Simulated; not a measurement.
# O6PtNa2H6, r2SCAN: a self-consistent calculation at fixed positions

Program: an electronic-structure code (development build), plane waves with its own PAW datasets. The cell is a slab in vacuum. It was generated, and needn't be a real material.

## Input

Lengths are in Å, energies in eV and positions fractional. Keys for the starting density, mixing and convergence are left out.

```yaml
crystal:
  lattice:
    - [7.711976, 0.0, 0.0]
    - [2.17571, 5.507743, 0.0]
    - [0.0, 0.0, 14.690136]
  atoms:
    - { symbol: O, position: [0.540731, 0.606833, 0.13222] }
    - { symbol: O, position: [0.359816, 0.104252, 0.199082] }
    - { symbol: O, position: [0.781242, 0.946588, 0.027982] }
    - { symbol: O, position: [0.992155, 0.131671, 0.14555] }
    - { symbol: O, position: [0.156351, 0.640103, 0.068224] }
    - { symbol: O, position: [0.286066, 0.015099, 0.011953] }
    - { symbol: Pt, position: [0.266551, 0.859233, 0.135714] }
    - { symbol: Na, position: [0.433134, 0.286872, 0.052032] }
    - { symbol: Na, position: [0.074372, 0.464005, 0.215473] }
    - { symbol: H, position: [0.634911, 0.649901, 0.152031] }
    - { symbol: H, position: [0.91127, 0.302297, 0.030205] }
    - { symbol: H, position: [0.874982, 0.826833, 0.038151] }
    - { symbol: H, position: [0.887033, 0.086459, 0.121971] }
    - { symbol: H, position: [0.158577, 0.64719, 0.003851] }
    - { symbol: H, position: [0.631133, 0.915922, 0.227622] }
kpoints:
  mp_grid: { grid: [3, 3, 1], shift: [0.5, 0.0, 0.0] }
magnetization:
  spin_polarized: false
scf:
  occupations: { method: fermi_dirac, width: 0.0296 }
  lower_state_search: "off"
hamiltonian:
  pseudopotentials: { kind: paw }
  xc: r2scan
basis:
  ecutwfc: 500
```

## Result

- Free energy: -19007.3743 eV per cell, -1267.1583 eV per atom (its zero depends on the PAW datasets)
- Energy extrapolated to zero smearing: -19007.3742 eV per cell
- Valence electrons: 78
- k-points at the start of the run: 5
- Spin: not polarised

Electrons near each atom are the smooth valence density's integral over a sphere (radii in Å: O 0.95, Pt 1.40, Na 1.40, H 0.66). The spheres may overlap, only waves up to 11 Å⁻¹ are summed, and the values aren't ionic charges.

| Atom | Electrons |
|---|---|
| O 1 | 5.82 |
| O 2 | 5.42 |
| O 3 | 5.83 |
| O 4 | 5.69 |
| O 5 | 5.86 |
| O 6 | 5.38 |
| Pt 7 | 16.88 |
| Na 8 | 8.23 |
| Na 9 | 8.13 |
| H 10 | 1.24 |
| H 11 | 0.35 |
| H 12 | 1.55 |
| H 13 | 0.95 |
| H 14 | 1.10 |
| H 15 | 0.41 |

Long-wave Fourier components of the smooth valence density, as its integral over the cell times exp(-iG·r), in electrons:

| h k l | d, Å | Re | Im |
|---|---|---|---|
| 0 0 1 | 14.690 | 52.9 | -46.1 |
| 0 0 2 | 7.345 | 6.75 | -49.5 |
| 1 0 0 | 7.173 | -1.33 | -28.3 |
| 1 0 1 | 6.445 | -22.5 | -18.8 |
| 1 0 -1 | 6.445 | 15.6 | -16.3 |
| 0 1 0 | 5.508 | 12.2 | 4.85 |
| 1 1 0 | 5.439 | 2.39 | -4.80 |
| 0 1 1 | 5.157 | 14.2 | 0.87 |
| 0 1 -1 | 5.157 | 8.10 | 8.29 |
| 1 0 2 | 5.132 | -25.4 | 4.25 |
| 1 0 -2 | 5.132 | 14.0 | 0.18 |
| 1 1 1 | 5.101 | -2.41 | 0.06 |
| 1 1 -1 | 5.101 | 14.6 | 0.92 |
| 0 0 3 | 4.897 | -14.2 | -20.9 |

This state isn't known to be the ground state.
